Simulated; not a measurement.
# Nd4Cl2Zn10, a composed functional: a self-consistent calculation at fixed positions

Program: an electronic-structure code (development build), plane waves with its own PAW datasets. The cell is a known structure type with other elements put in, at an estimated volume. It was generated, and needn't be a real material.

## Input

Lengths are in Å, energies in eV and positions fractional. Keys for the starting density, mixing and convergence are left out.

```yaml
crystal:
  lattice:
    - [4.502967, 0.0, 0.0]
    - [2.251483, -8.354383, 0.0]
    - [0.0, 0.0, -9.175146]
  atoms:
    - { symbol: Nd, position: [0.79598, 0.40804, 0.75] }
    - { symbol: Nd, position: [0.20402, 0.59196, 0.25] }
    - { symbol: Nd, position: [0.0, 0.0, 0.0] }
    - { symbol: Nd, position: [0.0, 0.0, 0.5] }
    - { symbol: Cl, position: [0.44534, 0.10932, 0.75] }
    - { symbol: Cl, position: [0.55466, 0.89068, 0.25] }
    - { symbol: Zn, position: [0.18592, 0.62816, 0.89153] }
    - { symbol: Zn, position: [0.81408, 0.37184, 0.39153] }
    - { symbol: Zn, position: [0.81408, 0.37184, 0.10847] }
    - { symbol: Zn, position: [0.18592, 0.62816, 0.60847] }
    - { symbol: Zn, position: [0.34439, 0.31122, 0.98261] }
    - { symbol: Zn, position: [0.65561, 0.68878, 0.48261] }
    - { symbol: Zn, position: [0.65561, 0.68878, 0.01739] }
    - { symbol: Zn, position: [0.34439, 0.31122, 0.51739] }
    - { symbol: Zn, position: [0.60514, 0.78972, 0.75] }
    - { symbol: Zn, position: [0.39486, 0.21028, 0.25] }
kpoints:
  mp_grid: { grid: [4, 2, 2], shift: [0.0, 0.0, 0.0] }
magnetization:
  spin_polarized: false
scf:
  occupations: { method: cold, width: 0.0175 }
hamiltonian:
  pseudopotentials: { kind: paw }
  xc: { exchange: r2scan, correlation: pbe }
basis:
  ecutwfc: 500
```

## Result

- Free energy: -64788.3761 eV per cell, -4049.2735 eV per atom (its zero depends on the PAW datasets)
- Energy extrapolated to zero smearing: -64788.3767 eV per cell
- Valence electrons: 190
- k-points at the start of the run: 12 (the crystal's symmetry wasn't imposed)
- Spin: not polarised

Electrons near each atom are the smooth valence density's integral over a sphere (radii in Å: Nd 1.40, Cl 1.28, Zn 1.40). The spheres may overlap, only waves up to 11 Å⁻¹ are summed, and the values aren't ionic charges.

| Atom | Electrons |
|---|---|
| Nd 1 | 11.52 |
| Nd 2 | 11.52 |
| Nd 3 | 11.44 |
| Nd 4 | 11.44 |
| Cl 5 | 6.22 |
| Cl 6 | 6.22 |
| Zn 7 | 11.32 |
| Zn 8 | 11.32 |
| Zn 9 | 11.32 |
| Zn 10 | 11.32 |
| Zn 11 | 11.29 |
| Zn 12 | 11.29 |
| Zn 13 | 11.29 |
| Zn 14 | 11.29 |
| Zn 15 | 11.14 |
| Zn 16 | 11.14 |

Long-wave Fourier components of the smooth valence density, as its integral over the cell times exp(-iG·r), in electrons:

| h k l | d, Å | Re | Im |
|---|---|---|---|
| 0 1 0 | 8.354 | -29.4 | 0.00 |
| 0 1 1 | 6.177 | -16.7 | 0.00 |
| 0 1 -1 | 6.177 | 16.8 | 0.00 |
| 0 0 2 | 4.588 | 17.8 | -0.01 |
| 1 0 0 | 4.348 | -7.83 | 0.00 |
| 1 1 0 | 4.348 | -7.81 | 0.01 |
| 0 2 0 | 4.177 | -20.0 | 0.00 |
| 0 1 2 | 4.021 | 0.64 | 0.00 |
| 0 1 -2 | 4.021 | 0.66 | 0.00 |
| 1 0 1 | 3.929 | 0.72 | 0.00 |
| 1 0 -1 | 3.929 | -0.71 | 0.00 |
| 1 1 1 | 3.929 | -0.71 | -0.01 |
| 1 1 -1 | 3.929 | 0.73 | 0.00 |
| 0 2 1 | 3.802 | 5.14 | 0.00 |

This state isn't known to be the ground state.
